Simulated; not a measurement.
# KAgICsCl6, PBE: a self-consistent calculation at fixed positions

Program: an electronic-structure code (development build), plane waves with its own PAW datasets. The cell is a crystal's, with a point defect. It was generated, and needn't be a real material.

## Input

Lengths are in Å, energies in eV and positions fractional. Keys for the starting density, mixing and convergence are left out.

```yaml
crystal:
  lattice:
    - [0.174688, 5.307335, 5.611861]
    - [5.709354, 0.05725, 5.7293]
    - [5.441321, 5.15674, 0.325283]
  atoms:
    - { symbol: K, position: [0.991981, 0.997932, 0.002787] }
    - { symbol: Ag, position: [0.489607, 0.500323, 0.505614] }
    - { symbol: I, position: [0.750999, 0.752331, 0.750245] }
    - { symbol: Cs, position: [0.248971, 0.252856, 0.248679] }
    - { symbol: Cl, position: [0.755937, 0.748686, 0.247006] }
    - { symbol: Cl, position: [0.24218, 0.258574, 0.7509] }
    - { symbol: Cl, position: [0.257511, 0.7416, 0.752098] }
    - { symbol: Cl, position: [0.75912, 0.237894, 0.245088] }
    - { symbol: Cl, position: [0.747628, 0.25401, 0.753254] }
    - { symbol: Cl, position: [0.26055, 0.748708, 0.245892] }
kpoints:
  mp_grid: { grid: [3, 3, 3], shift: [0.0, 0.5, 0.5] }
magnetization:
  spin_polarized: false
scf:
  occupations: { method: fermi_dirac }
  lower_state_search: "off"
hamiltonian:
  pseudopotentials: { kind: paw }
  xc: pbe
basis:
  ecutwfc: 420
```

## Result

- Free energy: -28794.8396 eV per cell, -2879.4840 eV per atom (its zero depends on the PAW datasets)
- Energy extrapolated to zero smearing: -28794.5998 eV per cell
- Valence electrons: 96
- k-points at the start of the run: 14
- Spin: not polarised

Electrons near each atom are the smooth valence density's integral over a sphere (radii in Å: K 1.40, Ag 1.40, I 1.40, Cs 1.40, Cl 1.28). The spheres may overlap, only waves up to 11 Å⁻¹ are summed, and the values aren't ionic charges.

| Atom | Electrons |
|---|---|
| K 1 | 8.06 |
| Ag 2 | 17.73 |
| I 3 | 14.75 |
| Cs 4 | 6.67 |
| Cl 5 | 6.09 |
| Cl 6 | 6.09 |
| Cl 7 | 6.10 |
| Cl 8 | 6.08 |
| Cl 9 | 6.13 |
| Cl 10 | 6.11 |

Long-wave Fourier components of the smooth valence density, as its integral over the cell times exp(-iG·r), in electrons:

| h k l | d, Å | Re | Im |
|---|---|---|---|
| 1 1 1 | 6.430 | -9.39 | -8.08 |
| 0 1 0 | 6.339 | -9.74 | 8.13 |
| 1 0 0 | 6.180 | -9.11 | 7.31 |
| 0 0 1 | 5.947 | -8.54 | 8.47 |
| 1 1 0 | 5.491 | 14.8 | 1.81 |
| 0 1 1 | 5.474 | 14.8 | -1.46 |
| 1 0 1 | 5.200 | 14.7 | 0.65 |
| 1 2 1 | 4.044 | 28.3 | -0.69 |
| 2 1 1 | 3.853 | 27.6 | 1.90 |
| 1 -1 0 | 3.808 | 27.5 | 2.90 |
| 1 1 2 | 3.733 | 27.2 | -0.23 |
| 1 0 -1 | 3.729 | 27.1 | 2.09 |
| 0 1 -1 | 3.703 | 27.1 | 1.25 |
| 2 2 1 | 3.402 | -7.54 | 6.68 |

This state isn't known to be the ground state.
